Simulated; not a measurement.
# Ti2O6La2, r2SCAN: a self-consistent calculation at fixed positions

Program: an electronic-structure code (development build), plane waves with its own PAW datasets. The cell is a known structure type with other elements put in, at an estimated volume. It was generated, and needn't be a real material.

## Input

Lengths are in Å, energies in eV and positions fractional. Keys for the starting density, mixing and convergence are left out.

```yaml
crystal:
  lattice:
    - [4.10680962, 0.0, 0.0]
    - [0.0, 4.10680962, 0.0]
    - [0.0, 0.0, 8.21361924]
  atoms:
    - { symbol: Ti, position: [0.0, 0.0, 0.0], spin: 1.0 }
    - { symbol: Ti, position: [0.0, 0.0, 0.5], spin: 1.0 }
    - { symbol: O, position: [0.5, 0.0, 0.0] }
    - { symbol: O, position: [0.5, 0.0, 0.5] }
    - { symbol: O, position: [0.0, 0.5, 0.0] }
    - { symbol: O, position: [0.0, 0.5, 0.5] }
    - { symbol: O, position: [0.0, 0.0, 0.25] }
    - { symbol: O, position: [0.0, 0.0, 0.75] }
    - { symbol: La, position: [0.5, 0.5, 0.25] }
    - { symbol: La, position: [0.5, 0.5, 0.75] }
kpoints:
  mp_grid: { grid: [5, 5, 3], shift: [0.0, 0.0, 0.5] }
magnetization:
  spin_polarized: true
scf:
  occupations: { method: fermi_dirac, width: 0.0517 }
hamiltonian:
  pseudopotentials: { kind: paw }
  xc: r2scan
basis:
  ecutwfc: 500
```

## Result

- Free energy: -20967.7100 eV per cell, -2096.7710 eV per atom (its zero depends on the PAW datasets)
- Energy extrapolated to zero smearing: -20967.6936 eV per cell
- Valence electrons: 82
- k-points at the start of the run: 12
- Spin: collinear
- Total spin moment of the cell: about 1.9 μB

Electrons near each atom are the smooth valence density's integral over a sphere (radii in Å: Ti 1.40, O 0.95, La 1.40). The spheres may overlap, only waves up to 11 Å⁻¹ are summed, and the values aren't ionic charges. The spin moments are the program's own, from other spheres that don't overlap.

| Atom | Electrons | Spin moment, μB |
|---|---|---|
| Ti 1 | 11.43 | 0.56 |
| Ti 2 | 11.43 | 0.56 |
| O 3 | 5.69 | -0.01 |
| O 4 | 5.69 | -0.01 |
| O 5 | 5.69 | -0.01 |
| O 6 | 5.69 | -0.01 |
| O 7 | 5.69 | -0.01 |
| O 8 | 5.69 | -0.01 |
| La 9 | 7.99 | 0.12 |
| La 10 | 7.99 | 0.12 |

Long-wave Fourier components of the smooth valence density, as its integral over the cell times exp(-iG·r), in electrons:

| h k l | d, Å | Re | Im |
|---|---|---|---|
| 0 0 2 | 4.107 | 16.2 | 0.00 |
| 0 1 0 | 4.107 | 16.2 | 0.00 |
| 1 0 0 | 4.107 | 16.2 | 0.00 |
| 0 1 2 | 2.904 | 12.7 | 0.00 |
| 0 1 -2 | 2.904 | 12.7 | 0.00 |
| 1 0 2 | 2.904 | 12.7 | 0.00 |
| 1 0 -2 | 2.904 | 12.7 | 0.00 |
| 1 1 0 | 2.904 | 12.7 | 0.00 |
| 1 -1 0 | 2.904 | 12.7 | 0.00 |
| 1 1 2 | 2.371 | -15.7 | 0.00 |
| 1 1 -2 | 2.371 | -15.7 | 0.00 |
| 1 -1 2 | 2.371 | -15.7 | 0.00 |
| 1 -1 -2 | 2.371 | -15.7 | 0.00 |
| 0 0 4 | 2.053 | 31.9 | 0.00 |

This state isn't known to be the ground state.
